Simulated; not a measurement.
# Zn4Th, PBE: a self-consistent calculation at fixed positions

Program: an electronic-structure code (development build), plane waves with its own PAW datasets. The cell is strained, with displaced atoms. It was generated, and needn't be a real material.

## Input

Lengths are in Å, energies in eV and positions fractional. Keys for the starting density, mixing and convergence are left out.

```yaml
crystal:
  lattice:
    - [-0.005212, 4.286023, 0.001224]
    - [4.337904, -0.005212, 0.02086]
    - [2.141061, 2.138921, -5.239211]
  atoms:
    - { symbol: Zn, position: [0.755503, 0.241747, 0.49447] }
    - { symbol: Zn, position: [0.271488, 0.767647, 0.479902] }
    - { symbol: Zn, position: [0.368336, 0.361598, 0.254226] }
    - { symbol: Zn, position: [0.637099, 0.568081, 0.77567] }
    - { symbol: Th, position: [0.985266, 0.97682, 0.02163] }
kpoints:
  mp_grid: { grid: [5, 5, 4], shift: [0.0, 0.5, 0.5] }
magnetization:
  spin_polarized: false
scf:
  occupations: { method: cold, width: 0.214 }
  lower_state_search: "off"
hamiltonian:
  pseudopotentials: { kind: paw }
  xc: pbe
basis:
  ecutwfc: 420
```

## Result

- Free energy: -26511.0071 eV per cell, -5302.2014 eV per atom (its zero depends on the PAW datasets)
- Energy extrapolated to zero smearing: -26511.0130 eV per cell
- Valence electrons: 60
- k-points at the start of the run: 50
- Spin: not polarised

Electrons near each atom are the smooth valence density's integral over a sphere (radii in Å: Zn 1.40, Th 1.40). The spheres may overlap, only waves up to 11 Å⁻¹ are summed, and the values aren't ionic charges.

| Atom | Electrons |
|---|---|
| Zn 1 | 11.36 |
| Zn 2 | 11.39 |
| Zn 3 | 11.54 |
| Zn 4 | 11.39 |
| Th 5 | 8.43 |

Long-wave Fourier components of the smooth valence density, as the integral over the cell of the density times exp(-iG·r), in electrons:

| h k l | d, Å | Re | Im |
|---|---|---|---|
| 0 0 1 | 5.250 | -11.6 | -2.94 |
| 0 1 0 | 4.023 | -7.54 | -2.57 |
| 0 1 1 | 3.996 | -7.30 | -1.60 |
| 1 0 0 | 3.969 | -7.88 | 0.86 |
| 1 0 1 | 3.967 | -9.16 | 1.44 |
| 1 -1 0 | 3.053 | 2.97 | -3.20 |
| 1 1 1 | 3.045 | 3.67 | 2.84 |
| 0 1 -1 | 2.737 | 9.24 | 3.81 |
| 1 0 -1 | 2.712 | 15.5 | 1.29 |
| 0 1 2 | 2.711 | 14.0 | -0.03 |
| 1 0 2 | 2.710 | 12.2 | -2.30 |
| 1 -1 1 | 2.646 | 22.1 | -1.45 |
| 1 1 0 | 2.642 | 19.2 | -0.88 |
| 1 -1 -1 | 2.632 | 16.2 | -1.60 |

This state isn't known to be the ground state.
